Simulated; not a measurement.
# OB6, a composed functional: a self-consistent calculation at fixed positions

Program: an electronic-structure code (development build), plane waves with its own PAW datasets. The cell is a known structure type with other elements put in, then strained and with its atoms displaced. It was generated, and needn't be a real material.

## Input

Lengths are in Å, energies in eV and positions fractional. Keys for the starting density, mixing and convergence are left out.

```yaml
crystal:
  lattice:
    - [3.589835, 0.014137, -0.014589]
    - [0.014137, 3.570152, -0.027363]
    - [-0.014589, -0.027363, 3.66057]
  atoms:
    - { symbol: O, position: [0.997189, 0.981875, 0.002739] }
    - { symbol: B, position: [0.201193, 0.486407, 0.499119] }
    - { symbol: B, position: [0.502839, 0.191589, 0.505986] }
    - { symbol: B, position: [0.805333, 0.488336, 0.497026] }
    - { symbol: B, position: [0.496332, 0.813377, 0.504552] }
    - { symbol: B, position: [0.486642, 0.500856, 0.189242] }
    - { symbol: B, position: [0.505182, 0.497125, 0.806768] }
kpoints:
  mp_grid: { grid: [5, 5, 5], shift: [0.5, 0.0, 0.5] }
magnetization:
  spin_polarized: false
scf:
  occupations: { method: fermi_dirac, width: 0.0392 }
  lower_state_search: "off"
hamiltonian:
  pseudopotentials: { kind: paw }
  xc:
    exchange: { pbe: { weight: 1.0, kappa: 0.479, mu: 0.1729 } }
    correlation: { pbe: { weight: 1.0, beta: 0.0625 } }
basis:
  ecutwfc: 420
```

## Result

- Free energy: -1467.7374 eV per cell, -209.6768 eV per atom (its zero depends on the PAW datasets)
- Energy extrapolated to zero smearing: -1467.7281 eV per cell
- Valence electrons: 24
- k-points at the start of the run: 63
- Spin: not polarised

Electrons near each atom are the smooth valence density's integral over a sphere (radii in Å: O 0.95, B 1.15). The spheres may overlap, only waves up to 11 Å⁻¹ are summed, and the values aren't ionic charges.

| Atom | Electrons |
|---|---|
| O 1 | 5.20 |
| B 2 | 4.57 |
| B 3 | 4.71 |
| B 4 | 4.42 |
| B 5 | 4.45 |
| B 6 | 4.39 |
| B 7 | 4.49 |

Long-wave Fourier components of the smooth valence density, as its integral over the cell times exp(-iG·r), in electrons:

| h k l | d, Å | Re | Im |
|---|---|---|---|
| 0 0 1 | 3.660 | -1.28 | 0.03 |
| 1 0 0 | 3.590 | -1.35 | -0.06 |
| 0 1 0 | 3.570 | -1.12 | 0.17 |
| 0 1 -1 | 2.575 | 4.34 | 0.70 |
| 1 0 -1 | 2.573 | 4.72 | 0.27 |
| 1 0 1 | 2.553 | 4.49 | -0.10 |
| 1 1 0 | 2.541 | 4.46 | 0.60 |
| 0 1 1 | 2.537 | 4.39 | 0.63 |
| 1 -1 0 | 2.521 | 4.40 | -0.28 |
| 1 1 -1 | 2.104 | 4.61 | 0.43 |
| 1 -1 1 | 2.081 | 4.71 | -0.35 |
| 1 1 1 | 2.072 | 4.58 | 0.34 |
| 1 -1 -1 | 2.071 | 4.48 | -0.26 |
| 0 0 2 | 1.830 | 4.06 | -0.15 |

This state isn't known to be the ground state.
